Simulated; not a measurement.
# Li2O4H6, PBE: a self-consistent calculation at fixed positions

Program: an electronic-structure code (development build), plane waves with its own PAW datasets. The cell is strained, with displaced atoms. It was generated, and needn't be a real material.

## Input

Lengths are in Å, energies in eV and positions fractional. Keys for the starting density, mixing and convergence are left out.

```yaml
crystal:
  lattice:
    - [3.519479, 4.036164, -0.033472]
    - [3.611046, -4.117918, -0.030776]
    - [1.082174, -0.011136, -2.960696]
  atoms:
    - { symbol: Li, position: [0.351167, 0.644554, 0.491226] }
    - { symbol: Li, position: [0.653042, 0.34176, 0.498517] }
    - { symbol: O, position: [0.278465, 0.288922, 0.609213] }
    - { symbol: O, position: [0.696135, 0.703124, 0.409647] }
    - { symbol: O, position: [0.210792, 0.795943, 0.997384] }
    - { symbol: O, position: [0.785271, 0.192814, 0.998393] }
    - { symbol: H, position: [0.250648, 0.234775, 0.318121] }
    - { symbol: H, position: [0.736523, 0.732411, 0.672126] }
    - { symbol: H, position: [0.23704, 0.970609, 0.866144] }
    - { symbol: H, position: [0.010247, 0.769096, 0.156695] }
    - { symbol: H, position: [0.755718, 0.019071, 0.115148] }
    - { symbol: H, position: [0.954519, 0.235133, 0.879646] }
kpoints:
  mp_grid: { grid: [4, 4, 6], shift: [0.0, 0.0, 0.0] }
magnetization:
  spin_polarized: false
scf:
  occupations: { method: fermi_dirac }
  lower_state_search: "off"
hamiltonian:
  pseudopotentials: { kind: paw }
  xc: pbe
basis:
  ecutwfc: 420
```

## Result

- Free energy: -2778.8559 eV per cell, -231.5713 eV per atom (its zero depends on the PAW datasets)
- Energy extrapolated to zero smearing: -2778.8559 eV per cell
- Valence electrons: 36
- k-points at the start of the run: 52
- Spin: not polarised

Electrons near each atom are the smooth valence density's integral over a sphere (radii in Å: Li 1.40, O 0.95, H 0.66). The spheres may overlap, only waves up to 11 Å⁻¹ are summed, and the values aren't ionic charges.

| Atom | Electrons |
|---|---|
| Li 1 | 4.19 |
| Li 2 | 3.85 |
| O 3 | 5.79 |
| O 4 | 5.92 |
| O 5 | 6.03 |
| O 6 | 6.20 |
| H 7 | 0.85 |
| H 8 | 1.13 |
| H 9 | 1.19 |
| H 10 | 0.89 |
| H 11 | 1.23 |
| H 12 | 1.36 |

Long-wave Fourier components of the smooth valence density, as its integral over the cell times exp(-iG·r), in electrons:

| h k l | d, Å | Re | Im |
|---|---|---|---|
| 0 1 0 | 5.220 | -0.64 | -0.03 |
| 1 0 0 | 5.110 | -1.63 | -0.04 |
| 1 -1 0 | 4.076 | 1.33 | 0.77 |
| 1 1 0 | 3.337 | 4.79 | -0.41 |
| 0 0 1 | 2.951 | -1.26 | 0.39 |
| 0 1 1 | 2.937 | 12.7 | -0.13 |
| 1 0 1 | 2.919 | 11.6 | 0.25 |
| 1 1 1 | 2.740 | 10.5 | 0.63 |
| 0 2 0 | 2.610 | -15.7 | -1.06 |
| 2 0 0 | 2.555 | -16.3 | -1.20 |
| 1 -2 0 | 2.536 | -6.24 | -0.19 |
| 2 -1 0 | 2.498 | -5.48 | -0.46 |
| 1 -1 1 | 2.391 | -12.1 | 0.09 |
| 1 -1 -1 | 2.389 | -12.0 | -0.33 |

This state isn't known to be the ground state.
